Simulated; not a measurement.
# H, r2SCAN: a self-consistent calculation at fixed positions

Program: an electronic-structure code (development build), plane waves with its own PAW datasets. The system is an isolated atom, molecule or cluster in a periodic box.

## Input

Lengths are in Å, energies in eV and positions fractional. Keys for the starting density, mixing and convergence are left out.

```yaml
crystal:
  lattice:
    - [9.259607, 0.0, 0.0]
    - [0.0, 9.259607, 0.0]
    - [0.0, 0.0, 9.259607]
  atoms:
    - { symbol: H, position: [0.5, 0.5, 0.5], spin: 1.0 }
kpoints:
  mp_grid: { grid: [1, 1, 1], shift: [0.0, 0.0, 0.0] }
magnetization:
  spin_polarized: true
scf:
  occupations: { method: fermi_dirac }
hamiltonian:
  pseudopotentials: { kind: paw }
  xc: r2scan
basis:
  ecutwfc: 500
```

## Result

- Free energy: -13.6102 eV per cell, -13.6102 eV per atom (its zero depends on the PAW datasets)
- Energy extrapolated to zero smearing: -13.6102 eV per cell
- Valence electrons: 1
- k-points at the start of the run: 1
- Spin: collinear
- Total spin moment of the cell: about 1.0 μB

Electrons near each atom are the smooth valence density's integral over a sphere (radii in Å: H 0.66). The spheres may overlap, only waves up to 11 Å⁻¹ are summed, and the values aren't ionic charges. The spin moments are the program's own, from other spheres that don't overlap.

| Atom | Electrons | Spin moment, μB |
|---|---|---|
| H 1 | 0.45 | 1.00 |

Long-wave Fourier components of the smooth valence density, as its integral over the cell times exp(-iG·r), in electrons:

| h k l | d, Å | Re | Im |
|---|---|---|---|
| 0 0 1 | 9.260 | -0.94 | 0.00 |
| 0 1 0 | 9.260 | -0.94 | 0.00 |
| 1 0 0 | 9.260 | -0.94 | 0.00 |
| 0 1 1 | 6.548 | 0.88 | 0.00 |
| 0 1 -1 | 6.548 | 0.88 | 0.00 |
| 1 0 1 | 6.548 | 0.88 | 0.00 |
| 1 0 -1 | 6.548 | 0.88 | 0.00 |
| 1 1 0 | 6.548 | 0.88 | 0.00 |
| 1 -1 0 | 6.548 | 0.88 | 0.00 |
| 1 1 1 | 5.346 | -0.83 | 0.00 |
| 1 1 -1 | 5.346 | -0.83 | 0.00 |
| 1 -1 1 | 5.346 | -0.83 | 0.00 |
| 1 -1 -1 | 5.346 | -0.83 | 0.00 |
| 0 0 2 | 4.630 | 0.78 | 0.00 |

This state isn't known to be the ground state.
